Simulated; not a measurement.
# Ir3NdV2, r2SCAN +U with spin-orbit coupling: a self-consistent calculation at fixed positions

Program: an electronic-structure code (development build), plane waves with its own PAW datasets. The cell is a known structure type with other elements put in, at an estimated volume. It was generated, and needn't be a real material.

## Input

Lengths are in Å, energies in eV and positions fractional. Keys for the starting density, mixing and convergence are left out.

```yaml
crystal:
  lattice:
    - [5.39303, 0.0, 0.0]
    - [-2.696515, 4.670505, 0.0]
    - [0.0, 0.0, 3.769736]
  atoms:
    - { symbol: Ir, position: [0.5, 0.0, 0.5], spin: 1, spin_axis: [1.0, 0.0, 0.0] }
    - { symbol: Ir, position: [0.5, 0.5, 0.5], spin: 1, spin_axis: [1.0, 0.0, 0.0] }
    - { symbol: Ir, position: [0.0, 0.5, 0.5], spin: 1, spin_axis: [1.0, 0.0, 0.0] }
    - { symbol: Nd, position: [0.0, 0.0, 0.0], spin: 3, spin_axis: [1.0, 0.0, 0.0] }
    - { symbol: V, position: [0.3333, 0.6667, 0.0], spin: 2, spin_axis: [1.0, 0.0, 0.0] }
    - { symbol: V, position: [0.6666, 0.3333, 0.0], spin: 2, spin_axis: [1.0, 0.0, 0.0] }
kpoints:
  mp_grid: { grid: [4, 4, 5], shift: [0.0, 0.0, 0.0] }
magnetization:
  noncollinear: true
  spin_orbit: true
scf:
  occupations: { method: fermi_dirac }
hamiltonian:
  pseudopotentials: { kind: paw_fr }
  xc: r2scan
  hubbard:
    projectors: all-electron-ortho-atomic
    sites:
      - { species: Ir, l: d, u_eff: 2.55 }
      - { species: V, l: d, u_eff: 6.51 }
basis:
  ecutwfc: 500
```

## Result

- Free energy: -48919.6556 eV per cell, -8153.2759 eV per atom (its zero depends on the PAW datasets)
- Energy extrapolated to zero smearing: -48919.5970 eV per cell
- Valence electrons: 91
- k-points at the start of the run: 27
- Spin: spinor wavefunctions
- Total spin moment of the cell: about (7.3, 0.0, 0.0) μB

Electrons near each atom are the smooth valence density's integral over a sphere (radii in Å: Ir 1.40, Nd 1.40, V 1.40). The spheres may overlap, only waves up to 11 Å⁻¹ are summed, and the values aren't ionic charges. The spin moments are the program's own, under a smooth weight round each atom that overlaps its neighbours', so an atom can show some of a neighbour's spin and they needn't add up to the total.

| Atom | Electrons | Spin moment (x, y, z), μB |
|---|---|---|
| Ir 1 | 16.56 | -0.15, 0.00, 0.00 |
| Ir 2 | 16.56 | -0.16, 0.00, 0.00 |
| Ir 3 | 16.56 | -0.16, 0.00, 0.00 |
| Nd 4 | 11.57 | 2.94, 0.00, 0.00 |
| V 5 | 12.86 | 2.05, 0.00, 0.00 |
| V 6 | 12.86 | 2.05, 0.00, 0.00 |

Eigenvalues of the Hubbard occupation matrices (spin and orbital together):

- Ir 1 5d: 0.71 0.74 0.75 0.80 0.81 0.84 0.85 0.89 0.91 0.92
- Ir 2 5d: 0.71 0.73 0.76 0.78 0.83 0.83 0.87 0.89 0.91 0.92
- Ir 3 5d: 0.71 0.73 0.76 0.78 0.83 0.83 0.87 0.89 0.91 0.92
- V 5 3d: 0.07 0.09 0.12 0.13 0.14 0.15 0.18 0.85 0.87 0.96
- V 6 3d: 0.07 0.09 0.12 0.13 0.14 0.15 0.18 0.85 0.87 0.96

Long-wave Fourier components of the smooth valence density, as its integral over the cell times exp(-iG·r), in electrons:

| h k l | d, Å | Re | Im |
|---|---|---|---|
| 0 1 0 | 4.670 | -14.3 | 0.00 |
| 1 0 0 | 4.670 | -14.3 | 0.01 |
| 1 -1 0 | 4.670 | -14.3 | 0.01 |
| 0 0 1 | 3.770 | -8.85 | 0.00 |
| 0 1 1 | 2.933 | 7.97 | 0.00 |
| 0 1 -1 | 2.933 | 7.97 | 0.00 |
| 1 0 1 | 2.933 | 7.97 | 0.02 |
| 1 0 -1 | 2.933 | 7.97 | 0.02 |
| 1 -1 1 | 2.933 | 7.97 | 0.02 |
| 1 -1 -1 | 2.933 | 7.97 | 0.02 |
| 1 1 0 | 2.696 | 11.9 | -0.01 |
| 1 -2 0 | 2.696 | 11.9 | -0.01 |
| 2 -1 0 | 2.696 | 11.9 | -0.01 |
| 0 2 0 | 2.335 | 19.8 | 0.00 |

This state isn't known to be the ground state. An open f shell has many self-consistent states, and a run often ends in a higher one.
